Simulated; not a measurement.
# Tm4Si4Al2, a composed functional: a self-consistent calculation at fixed positions

Program: an electronic-structure code (development build), plane waves with its own PAW datasets. The cell is strained, with displaced atoms. It was generated, and needn't be a real material.

## Input

Lengths are in Å, energies in eV and positions fractional. Keys for the starting density, mixing and convergence are left out.

```yaml
crystal:
  lattice:
    - [-4.101591, 2.822041, 5.960926]
    - [4.244268, -2.752445, 2.054489]
    - [4.308996, 2.882626, 2.104598]
  atoms:
    - { symbol: Tm, position: [0.382673, 0.113195, 0.69611] }
    - { symbol: Tm, position: [0.880159, 0.575511, 0.728974] }
    - { symbol: Tm, position: [0.110777, 0.396537, 0.28418] }
    - { symbol: Tm, position: [0.612676, 0.88719, 0.301823] }
    - { symbol: Si, position: [0.26744, 0.971916, 0.297333] }
    - { symbol: Si, position: [0.75033, 0.443069, 0.283031] }
    - { symbol: Si, position: [0.262268, 0.552982, 0.712794] }
    - { symbol: Si, position: [0.739152, 0.046493, 0.697584] }
    - { symbol: Al, position: [0.980437, 0.009558, 0.021063] }
    - { symbol: Al, position: [0.4908, 0.500615, 0.018271] }
kpoints:
  mp_grid: { grid: [3, 4, 4], shift: [0.0, 0.5, 0.0] }
magnetization:
  spin_polarized: false
scf:
  occupations: { method: fermi_dirac }
  lower_state_search: "off"
hamiltonian:
  pseudopotentials: { kind: paw }
  xc:
    exchange: { pbe: { weight: 1.0, kappa: 0.954, mu: 0.2065 } }
    correlation: lda
basis:
  ecutwfc: 420
```

## Result

- Free energy: -55609.3256 eV per cell, -5560.9326 eV per atom (its zero depends on the PAW datasets)
- Energy extrapolated to zero smearing: -55608.6082 eV per cell
- Valence electrons: 114
- k-points at the start of the run: 24
- Spin: not polarised

Electrons near each atom are the smooth valence density's integral over a sphere (radii in Å: Tm 1.40, Si 1.40, Al 1.40). The spheres may overlap, only waves up to 11 Å⁻¹ are summed, and the values aren't ionic charges.

| Atom | Electrons |
|---|---|
| Tm 1 | 21.03 |
| Tm 2 | 20.99 |
| Tm 3 | 21.00 |
| Tm 4 | 21.06 |
| Si 5 | 3.61 |
| Si 6 | 3.67 |
| Si 7 | 3.62 |
| Si 8 | 3.63 |
| Al 9 | 2.15 |
| Al 10 | 2.30 |

Long-wave Fourier components of the smooth valence density, as its integral over the cell times exp(-iG·r), in electrons:

| h k l | d, Å | Re | Im |
|---|---|---|---|
| 1 0 0 | 7.146 | -0.93 | 0.62 |
| 0 0 1 | 4.741 | -18.7 | -0.31 |
| 0 1 1 | 4.696 | -1.45 | -0.74 |
| 1 -1 0 | 4.644 | -16.0 | 1.02 |
| 1 0 1 | 4.525 | 3.69 | 1.06 |
| 0 1 0 | 4.416 | -3.01 | -3.28 |
| 1 -1 -1 | 4.238 | -55.1 | 0.81 |
| 1 1 1 | 3.672 | 18.3 | 1.22 |
| 2 0 0 | 3.573 | 3.59 | 1.25 |
| 1 0 -1 | 3.550 | 4.94 | 1.31 |
| 2 -1 0 | 3.522 | -4.21 | -1.23 |
| 2 0 1 | 3.291 | -62.3 | -1.65 |
| 1 1 0 | 3.239 | -62.3 | -4.19 |
| 2 -1 -1 | 3.083 | -0.08 | 0.54 |

This state isn't known to be the ground state.
